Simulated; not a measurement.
# Tl4F6C2, r2SCAN: a self-consistent calculation at fixed positions

Program: an electronic-structure code (development build), plane waves with its own PAW datasets. The cell is a known structure type with other elements put in, at an estimated volume, with no exact symmetry. It was generated, and needn't be a real material.

## Input

Lengths are in Å, energies in eV and positions fractional. Keys for the starting density, mixing and convergence are left out.

```yaml
crystal:
  lattice:
    - [0.02304228, 5.35577022, -0.00704639]
    - [6.21148521, -2.65099532, -0.10800584]
    - [-2.13993561, 2.6764441, -6.13018761]
  atoms:
    - { symbol: Tl, position: [0.056359, 0.82081, 0.720005] }
    - { symbol: Tl, position: [0.937398, 0.183025, 0.306146] }
    - { symbol: Tl, position: [0.368609, 0.455326, 0.73695] }
    - { symbol: Tl, position: [0.606788, 0.536257, 0.272826] }
    - { symbol: F, position: [0.363437, 0.205547, 0.998657] }
    - { symbol: F, position: [0.188028, 0.819069, 0.009807] }
    - { symbol: F, position: [0.61893, 0.792974, 0.010937] }
    - { symbol: F, position: [0.838505, 0.193024, 0.956153] }
    - { symbol: F, position: [0.682637, 0.006444, 0.660033] }
    - { symbol: F, position: [0.343188, 0.000166, 0.328181] }
    - { symbol: C, position: [0.60283, 0.113744, 0.895924] }
    - { symbol: C, position: [0.392073, 0.859732, 0.090297] }
kpoints:
  mp_grid: { grid: [4, 3, 3], shift: [0.0, 0.5, 0.5] }
magnetization:
  spin_polarized: false
scf:
  occupations: { method: fermi_dirac }
  lower_state_search: "off"
hamiltonian:
  pseudopotentials: { kind: paw }
  xc: r2scan
basis:
  ecutwfc: 500
```

## Result

- Free energy: -51180.6252 eV per cell, -4265.0521 eV per atom (its zero depends on the PAW datasets)
- Energy extrapolated to zero smearing: -51180.5513 eV per cell
- Valence electrons: 102
- k-points at the start of the run: 19
- Spin: not polarised

Electrons near each atom are the smooth valence density's integral over a sphere (radii in Å: Tl 1.40, F 0.96, C 1.06). The spheres may overlap, only waves up to 11 Å⁻¹ are summed, and the values aren't ionic charges.

| Atom | Electrons |
|---|---|
| Tl 1 | 11.26 |
| Tl 2 | 11.23 |
| Tl 3 | 11.26 |
| Tl 4 | 11.24 |
| F 5 | 6.81 |
| F 6 | 6.95 |
| F 7 | 6.94 |
| F 8 | 6.90 |
| F 9 | 6.75 |
| F 10 | 6.72 |
| C 11 | 4.81 |
| C 12 | 5.26 |

Long-wave Fourier components of the smooth valence density, as its integral over the cell times exp(-iG·r), in electrons:

| h k l | d, Å | Re | Im |
|---|---|---|---|
| 0 0 1 | 6.164 | 16.3 | 1.50 |
| 0 1 0 | 5.908 | 14.2 | -0.70 |
| 0 1 -1 | 5.150 | 12.8 | 1.03 |
| 1 0 0 | 4.763 | -9.82 | -1.40 |
| 1 -1 1 | 4.740 | -6.07 | -1.29 |
| 1 0 1 | 4.362 | -0.42 | 0.31 |
| 1 -1 0 | 4.332 | 3.93 | 2.28 |
| 0 1 1 | 3.721 | -1.26 | 2.43 |
| 1 0 -1 | 3.367 | -10.0 | -5.23 |
| 1 -1 2 | 3.364 | -13.2 | -0.25 |
| 1 1 0 | 3.294 | 14.5 | -0.47 |
| 1 -2 1 | 3.266 | 10.8 | -1.19 |
| 0 1 -2 | 3.172 | -1.75 | -0.25 |
| 0 0 2 | 3.082 | -8.89 | 4.04 |

This state isn't known to be the ground state.
